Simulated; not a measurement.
# Si4As8, PBE: a self-consistent calculation at fixed positions

Program: an electronic-structure code (development build), plane waves with its own PAW datasets. The cell is strained, with displaced atoms. It was generated, and needn't be a real material.

## Input

Lengths are in Å, energies in eV and positions fractional. Keys for the starting density, mixing and convergence are left out.

```yaml
crystal:
  lattice:
    - [6.026925, -0.0013, 0.001037]
    - [-0.0013, 6.021968, 0.002939]
    - [0.001037, 0.002939, 6.03087]
  atoms:
    - { symbol: Si, position: [0.999913, 0.972758, 0.023537] }
    - { symbol: Si, position: [0.593101, 0.031353, 0.486389] }
    - { symbol: Si, position: [0.488347, 0.505349, 0.999197] }
    - { symbol: Si, position: [0.989335, 0.504334, 0.542429] }
    - { symbol: As, position: [0.40862, 0.382266, 0.36632] }
    - { symbol: As, position: [0.121194, 0.639268, 0.888982] }
    - { symbol: As, position: [0.86945, 0.111923, 0.625516] }
    - { symbol: As, position: [0.583204, 0.90073, 0.116118] }
    - { symbol: As, position: [0.590288, 0.620549, 0.629738] }
    - { symbol: As, position: [0.862025, 0.388072, 0.171602] }
    - { symbol: As, position: [0.119559, 0.821651, 0.411689] }
    - { symbol: As, position: [0.346278, 0.162163, 0.910865] }
kpoints:
  mp_grid: { grid: [3, 3, 3], shift: [0.0, 0.0, 0.5] }
magnetization:
  spin_polarized: false
scf:
  occupations: { method: fermi_dirac }
  lower_state_search: "off"
hamiltonian:
  pseudopotentials: { kind: paw }
  xc: pbe
basis:
  ecutwfc: 420
```

## Result

- Free energy: -41387.5527 eV per cell, -3448.9627 eV per atom (its zero depends on the PAW datasets)
- Energy extrapolated to zero smearing: -41387.5078 eV per cell
- Valence electrons: 136
- k-points at the start of the run: 14
- Spin: not polarised

Electrons near each atom are the smooth valence density's integral over a sphere (radii in Å: Si 1.40, As 1.40). The spheres may overlap, only waves up to 11 Å⁻¹ are summed, and the values aren't ionic charges.

| Atom | Electrons |
|---|---|
| Si 1 | 3.40 |
| Si 2 | 4.00 |
| Si 3 | 3.72 |
| Si 4 | 3.68 |
| As 5 | 14.20 |
| As 6 | 14.30 |
| As 7 | 14.52 |
| As 8 | 14.18 |
| As 9 | 14.19 |
| As 10 | 14.00 |
| As 11 | 14.14 |
| As 12 | 14.21 |

Long-wave Fourier components of the smooth valence density, as its integral over the cell times exp(-iG·r), in electrons:

| h k l | d, Å | Re | Im |
|---|---|---|---|
| 0 0 1 | 6.031 | -0.96 | -2.67 |
| 1 0 0 | 6.027 | -3.95 | -1.19 |
| 0 1 0 | 6.022 | -4.54 | 1.69 |
| 1 0 1 | 4.264 | -0.49 | -2.93 |
| 0 1 1 | 4.263 | -0.23 | -0.31 |
| 1 0 -1 | 4.262 | -5.69 | -10.4 |
| 1 -1 0 | 4.261 | -3.16 | -2.12 |
| 0 1 -1 | 4.259 | 6.72 | -6.22 |
| 1 1 0 | 4.259 | 6.53 | 6.94 |
| 1 -1 -1 | 3.481 | -14.6 | -11.6 |
| 1 1 1 | 3.481 | -32.2 | 1.75 |
| 1 -1 1 | 3.479 | -24.3 | 6.82 |
| 1 1 -1 | 3.477 | -30.6 | -5.46 |
| 0 0 2 | 3.015 | 8.51 | -1.20 |

This state isn't known to be the ground state.
